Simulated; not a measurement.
# Cr2O6Bi2, r2SCAN: a self-consistent calculation at fixed positions

Program: an electronic-structure code (development build), plane waves with its own PAW datasets. The cell is a known structure type with other elements put in, at an estimated volume. It was generated, and needn't be a real material.

## Input

Lengths are in Å, energies in eV and positions fractional. Keys for the starting density, mixing and convergence are left out.

```yaml
crystal:
  lattice:
    - [3.88102918, 0.0, 0.0]
    - [0.0, 3.88102918, 0.0]
    - [0.0, 0.0, 7.76205837]
  symmetry: { detect: false, time_reversal: true }
  atoms:
    - { symbol: Cr, position: [0.0, 0.0, 0.0], spin: 3.0 }
    - { symbol: Cr, position: [0.0, 0.0, 0.5], spin: 3.0 }
    - { symbol: O, position: [0.5, 0.0, 0.0] }
    - { symbol: O, position: [0.5, 0.0, 0.5] }
    - { symbol: O, position: [0.0, 0.5, 0.0] }
    - { symbol: O, position: [0.0, 0.5, 0.5] }
    - { symbol: O, position: [0.0, 0.0, 0.25] }
    - { symbol: O, position: [0.0, 0.0, 0.75] }
    - { symbol: Bi, position: [0.5, 0.5, 0.25] }
    - { symbol: Bi, position: [0.5, 0.5, 0.75] }
kpoints:
  mp_grid: { grid: [5, 5, 3], shift: [0.5, 0.5, 0.5] }
magnetization:
  spin_polarized: true
scf:
  occupations: { method: fermi_dirac, width: 0.0582 }
hamiltonian:
  pseudopotentials: { kind: paw }
  xc: r2scan
basis:
  ecutwfc: 500
```

## Result

- Free energy: -35000.2757 eV per cell, -3500.0276 eV per atom (its zero depends on the PAW datasets)
- Energy extrapolated to zero smearing: -35000.2750 eV per cell
- Valence electrons: 94
- k-points at the start of the run: 38
- Spin: collinear
- Total spin moment of the cell: about 0.0 μB

Electrons near each atom are the smooth valence density's integral over a sphere (radii in Å: Cr 1.40, O 0.95, Bi 1.40). The spheres may overlap, only waves up to 11 Å⁻¹ are summed, and the values aren't ionic charges. The spin moments are the program's own, from other spheres that don't overlap.

| Atom | Electrons | Spin moment, μB |
|---|---|---|
| Cr 1 | 14.47 | -2.31 |
| Cr 2 | 14.47 | 2.31 |
| O 3 | 5.73 | -0.01 |
| O 4 | 5.73 | 0.01 |
| O 5 | 5.73 | -0.01 |
| O 6 | 5.73 | 0.01 |
| O 7 | 5.73 | 0.00 |
| O 8 | 5.73 | 0.00 |
| Bi 9 | 12.35 | 0.00 |
| Bi 10 | 12.35 | 0.00 |

Long-wave Fourier components of the smooth valence density, as the integral over the cell of the density times exp(-iG·r), in electrons:

| h k l | d, Å | Re | Im |
|---|---|---|---|
| 0 0 2 | 3.881 | 12.2 | 0.00 |
| 0 1 0 | 3.881 | 12.2 | 0.00 |
| 1 0 0 | 3.881 | 12.2 | 0.00 |
| 0 1 2 | 2.744 | 23.1 | 0.00 |
| 0 1 -2 | 2.744 | 23.1 | 0.00 |
| 1 0 2 | 2.744 | 23.1 | 0.00 |
| 1 0 -2 | 2.744 | 23.1 | 0.00 |
| 1 1 0 | 2.744 | 23.1 | 0.00 |
| 1 -1 0 | 2.744 | 23.1 | 0.00 |
| 1 1 2 | 2.241 | -17.0 | 0.00 |
| 1 1 -2 | 2.241 | -17.0 | 0.00 |
| 1 -1 2 | 2.241 | -17.0 | 0.00 |
| 1 -1 -2 | 2.241 | -17.0 | 0.00 |
| 0 0 4 | 1.940 | 38.6 | 0.00 |

This state isn't known to be the ground state.
